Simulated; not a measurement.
# FeF3, PBE +U: a self-consistent calculation at fixed positions

Program: an electronic-structure code (development build), plane waves with its own PAW datasets. The cell is a known structure type with other elements put in, at an estimated volume. It was generated, and needn't be a real material.

## Input

Lengths are in Å, energies in eV and positions fractional. Keys for the starting density, mixing and convergence are left out.

```yaml
crystal:
  lattice:
    - [3.86856603, 0.0, 0.0]
    - [0.0, 3.86856603, 0.0]
    - [0.0, 0.0, 3.86856603]
  atoms:
    - { symbol: Fe, position: [0.0, 0.0, 0.0], spin: 5.0 }
    - { symbol: F, position: [0.5, 0.0, 0.0] }
    - { symbol: F, position: [0.0, 0.5, 0.0] }
    - { symbol: F, position: [0.0, 0.0, 0.5] }
kpoints:
  mp_grid: { grid: [5, 5, 5], shift: [0.5, 0.5, 0.5] }
magnetization:
  spin_polarized: true
scf:
  occupations: { method: gaussian, width: 0.0737 }
hamiltonian:
  pseudopotentials: { kind: paw }
  xc: pbe
  hubbard:
    projectors: all-electron-ortho-atomic
    sites: [{ species: Fe, l: d, u_eff: 5.72 }]
basis:
  ecutwfc: 420
```

## Result

- Free energy: -6903.9739 eV per cell, -1725.9935 eV per atom (its zero depends on the PAW datasets)
- Energy extrapolated to zero smearing: -6903.9739 eV per cell
- Valence electrons: 37
- k-points at the start of the run: 10
- Spin: collinear
- Total spin moment of the cell: about 5.0 μB

Electrons near each atom are the smooth valence density's integral over a sphere (radii in Å: Fe 1.40, F 0.96). The spheres may overlap, only waves up to 11 Å⁻¹ are summed, and the values aren't ionic charges. The spin moments are the program's own, from other spheres that don't overlap.

| Atom | Electrons | Spin moment, μB |
|---|---|---|
| Fe 1 | 15.83 | 4.12 |
| F 2 | 6.76 | 0.15 |
| F 3 | 6.76 | 0.15 |
| F 4 | 6.76 | 0.15 |

Eigenvalues of the Hubbard occupation matrices (spin up; spin down):

- Fe 1 3d: 0.99 0.99 0.99 0.99 0.99; 0.08 0.08 0.08 0.17 0.17

Long-wave Fourier components of the smooth valence density, as its integral over the cell times exp(-iG·r), in electrons:

| h k l | d, Å | Re | Im |
|---|---|---|---|
| 0 0 1 | 3.869 | 18.4 | 0.00 |
| 0 1 0 | 3.869 | 18.4 | 0.00 |
| 1 0 0 | 3.869 | 18.4 | 0.00 |
| 0 1 1 | 2.736 | 5.22 | 0.00 |
| 0 1 -1 | 2.736 | 5.22 | 0.00 |
| 1 0 1 | 2.736 | 5.22 | 0.00 |
| 1 0 -1 | 2.736 | 5.22 | 0.00 |
| 1 1 0 | 2.736 | 5.22 | 0.00 |
| 1 -1 0 | 2.736 | 5.22 | 0.00 |
| 1 1 1 | 2.233 | -4.25 | 0.00 |
| 1 1 -1 | 2.233 | -4.25 | 0.00 |
| 1 -1 1 | 2.233 | -4.25 | 0.00 |
| 1 -1 -1 | 2.233 | -4.25 | 0.00 |
| 0 0 2 | 1.934 | 19.6 | 0.00 |

This state isn't known to be the ground state.
